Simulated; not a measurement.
# BeK4P2, HSE06: a self-consistent calculation at fixed positions

Program: an electronic-structure code (development build), plane waves with its own PAW datasets. The cell is a known structure type with other elements put in, then strained and with its atoms displaced. It was generated, and needn't be a real material.

## Input

Lengths are in Å, energies in eV and positions fractional. Keys for the starting density, mixing and convergence are left out.

```yaml
crystal:
  lattice:
    - [2.564153, 4.732897, 0.064596]
    - [-2.901152, 4.927463, 0.138226]
    - [0.000866, -3.04284, 8.396461]
  atoms:
    - { symbol: Be, position: [0.016455, 0.988601, 0.002159] }
    - { symbol: K, position: [0.386717, 0.366828, 0.13026] }
    - { symbol: K, position: [0.617457, 0.632009, 0.871516] }
    - { symbol: P, position: [0.08217, 0.070983, 0.228222] }
    - { symbol: P, position: [0.910552, 0.930319, 0.748426] }
    - { symbol: K, position: [0.20218, 0.208259, 0.615684] }
    - { symbol: K, position: [0.812569, 0.766157, 0.372885] }
kpoints:
  mp_grid: { grid: [3, 3, 1], shift: [0, 0, 0] }
magnetization:
  spin_polarized: false
scf:
  occupations: { method: cold, width: 0.0316 }
hamiltonian:
  pseudopotentials: { kind: paw }
  xc: hse06
basis:
  ecutwfc: 420
```

## Result

The hybrid ran on the mesh above. Its free energy and density were then corrected to a 4×4×2 mesh, by adding the change that a PBE run showed between the two meshes.

- Free energy: -7762.5185 eV per cell, -1108.9312 eV per atom (its zero depends on the PAW datasets)
- Valence electrons: 48
- k-points at the start of the run: 5
- Spin: not polarised

Electrons near each atom are the smooth valence density's integral over a sphere (radii in Å: Be 1.31, K 1.40, P 1.39). The spheres may overlap, only waves up to 11 Å⁻¹ are summed, and the values aren't ionic charges.

| Atom | Electrons |
|---|---|
| Be 1 | 2.10 |
| K 2 | 7.85 |
| K 3 | 7.85 |
| P 4 | 4.53 |
| P 5 | 4.39 |
| K 6 | 7.84 |
| K 7 | 7.84 |

Long-wave Fourier components of the smooth valence density, as its integral over the cell times exp(-iG·r), in electrons:

| h k l | d, Å | Re | Im |
|---|---|---|---|
| 0 0 1 | 8.457 | 1.75 | -0.40 |
| 0 1 0 | 4.845 | 1.26 | 0.22 |
| 1 1 -1 | 4.699 | 1.53 | -0.33 |
| 1 1 0 | 4.566 | -6.28 | -0.38 |
| 1 0 0 | 4.536 | 1.75 | -0.07 |
| 0 1 -1 | 4.503 | -5.27 | -0.61 |
| 1 0 -1 | 4.335 | -7.21 | 0.71 |
| 0 0 2 | 4.228 | -5.74 | -1.00 |
| 0 1 1 | 3.957 | -6.93 | 0.67 |
| 1 1 -2 | 3.764 | -8.05 | 0.11 |
| 1 0 1 | 3.727 | -8.76 | -0.18 |
| 1 1 1 | 3.567 | 16.5 | 0.22 |
| 0 1 -2 | 3.450 | 16.7 | 0.91 |
| 1 0 -2 | 3.414 | 15.6 | -0.83 |

This state isn't known to be the ground state.
